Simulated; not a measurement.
# AgNMn3, PBE with spin-orbit coupling: a self-consistent calculation at fixed positions

Program: an electronic-structure code (development build), plane waves with its own PAW datasets. The cell is strained, with displaced atoms. It was generated, and needn't be a real material.

## Input

Lengths are in Å, energies in eV and positions fractional. Keys for the starting density, mixing and convergence are left out.

```yaml
crystal:
  lattice:
    - [4.025055, 0.042758, 0.090098]
    - [0.042758, 3.856204, 0.044514]
    - [0.090098, 0.044514, 3.908849]
  atoms:
    - { symbol: Ag, position: [0.981486, 0.015094, 0.018461] }
    - { symbol: "N", position: [0.512554, 0.509325, 0.500545] }
    - { symbol: Mn, position: [0.987505, 0.507123, 0.482359] }
    - { symbol: Mn, position: [0.457644, 0.014474, 0.477436] }
    - { symbol: Mn, position: [0.508047, 0.483239, 0.978199] }
kpoints:
  mp_grid: { grid: [5, 5, 5], shift: [0.5, 0.5, 0.5] }
magnetization:
  noncollinear: true
  spin_orbit: true
scf:
  occupations: { method: fermi_dirac }
hamiltonian:
  pseudopotentials: { kind: paw_fr }
  xc: pbe
basis:
  ecutwfc: 420
```

## Result

- Free energy: -19672.8216 eV per cell, -3934.5643 eV per atom (its zero depends on the PAW datasets)
- Energy extrapolated to zero smearing: -19672.6776 eV per cell
- Valence electrons: 69
- k-points at the start of the run: 63
- Spin: spinor wavefunctions, with every site's spin moment under 0.01 μB

Electrons near each atom are the smooth valence density's integral over a sphere (radii in Å: Ag 1.40, N 1.02, Mn 1.40). The spheres may overlap, only waves up to 11 Å⁻¹ are summed, and the values aren't ionic charges.

| Atom | Electrons |
|---|---|
| Ag 1 | 18.30 |
| N 2 | 5.13 |
| Mn 3 | 14.83 |
| Mn 4 | 14.97 |
| Mn 5 | 14.96 |

Long-wave Fourier components of the smooth valence density, as its integral over the cell times exp(-iG·r), in electrons:

| h k l | d, Å | Re | Im |
|---|---|---|---|
| 1 0 0 | 4.021 | -0.71 | 0.43 |
| 0 0 1 | 3.905 | -1.03 | -3.06 |
| 0 1 0 | 3.855 | -1.05 | -2.98 |
| 1 0 1 | 2.867 | 4.62 | 0.95 |
| 1 1 0 | 2.812 | 5.24 | -1.72 |
| 0 1 1 | 2.774 | 5.07 | -4.92 |
| 1 -1 0 | 2.754 | 5.33 | -3.81 |
| 1 0 -1 | 2.740 | 4.77 | 5.84 |
| 0 1 -1 | 2.713 | 5.08 | 1.15 |
| 1 1 1 | 2.336 | 32.6 | 5.03 |
| 1 -1 1 | 2.267 | 31.1 | 6.83 |
| 1 -1 -1 | 2.235 | 30.9 | 2.59 |
| 1 1 -1 | 2.232 | 31.8 | 0.59 |
| 2 0 0 | 2.011 | 31.6 | 5.83 |

A later search on this cell and these settings reached a state 264 meV per atom lower, so the state above isn't the ground state.
